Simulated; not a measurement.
# Mn2Nb2K2, r2SCAN: a self-consistent calculation at fixed positions

Program: an electronic-structure code (development build), plane waves with its own PAW datasets. The cell is a known structure type with other elements put in, then strained and with its atoms displaced. It was generated, and needn't be a real material.

## Input

Lengths are in Å, energies in eV and positions fractional. Keys for the starting density, mixing and convergence are left out.

```yaml
crystal:
  lattice:
    - [4.834795, 0.021779, -0.009691]
    - [0.021779, 4.953105, -0.02875]
    - [-0.014046, -0.041672, 7.055436]
  atoms:
    - { symbol: Mn, position: [0.012272, 0.010434, 0.01253] }
    - { symbol: Mn, position: [0.527102, 0.489729, 0.015808] }
    - { symbol: Nb, position: [0.029084, 0.503344, 0.763219] }
    - { symbol: Nb, position: [0.513398, 0.017031, 0.240521] }
    - { symbol: K, position: [0.025878, 0.019861, 0.497946] }
    - { symbol: K, position: [0.46889, 0.510839, 0.494057] }
kpoints:
  mp_grid: { grid: [4, 4, 3], shift: [0.0, 0.5, 0.0] }
magnetization:
  spin_polarized: false
scf:
  occupations: { method: fermi_dirac }
  lower_state_search: "off"
hamiltonian:
  pseudopotentials: { kind: paw }
  xc: r2scan
basis:
  ecutwfc: 500
```

## Result

- Free energy: -20004.1986 eV per cell, -3334.0331 eV per atom (its zero depends on the PAW datasets)
- Energy extrapolated to zero smearing: -20004.0665 eV per cell
- Valence electrons: 74
- k-points at the start of the run: 24
- Spin: not polarised

Electrons near each atom are the smooth valence density's integral over a sphere (radii in Å: Mn 1.40, Nb 1.40, K 1.40). The spheres may overlap, only waves up to 11 Å⁻¹ are summed, and the values aren't ionic charges.

| Atom | Electrons |
|---|---|
| Mn 1 | 13.94 |
| Mn 2 | 13.94 |
| Nb 3 | 11.08 |
| Nb 4 | 11.15 |
| K 5 | 8.00 |
| K 6 | 8.01 |

Long-wave Fourier components of the smooth valence density, as its integral over the cell times exp(-iG·r), in electrons:

| h k l | d, Å | Re | Im |
|---|---|---|---|
| 0 0 1 | 7.055 | 13.9 | -2.90 |
| 0 1 0 | 4.953 | -0.08 | -2.95 |
| 1 0 0 | 4.835 | 0.04 | -2.18 |
| 0 1 -1 | 4.076 | 1.10 | 15.9 |
| 0 1 1 | 4.032 | -1.40 | -18.2 |
| 1 0 -1 | 3.995 | -2.08 | -14.3 |
| 1 0 1 | 3.981 | 2.68 | 20.6 |
| 0 0 2 | 3.527 | 17.9 | -3.09 |
| 1 1 0 | 3.475 | 17.8 | -0.57 |
| 1 -1 0 | 3.444 | 17.5 | -0.45 |
| 1 1 -1 | 3.131 | 10.2 | 0.52 |
| 1 1 1 | 3.104 | 9.51 | -3.67 |
| 1 -1 1 | 3.102 | 8.10 | -5.62 |
| 1 -1 -1 | 3.089 | 11.1 | -1.61 |

This state isn't known to be the ground state.
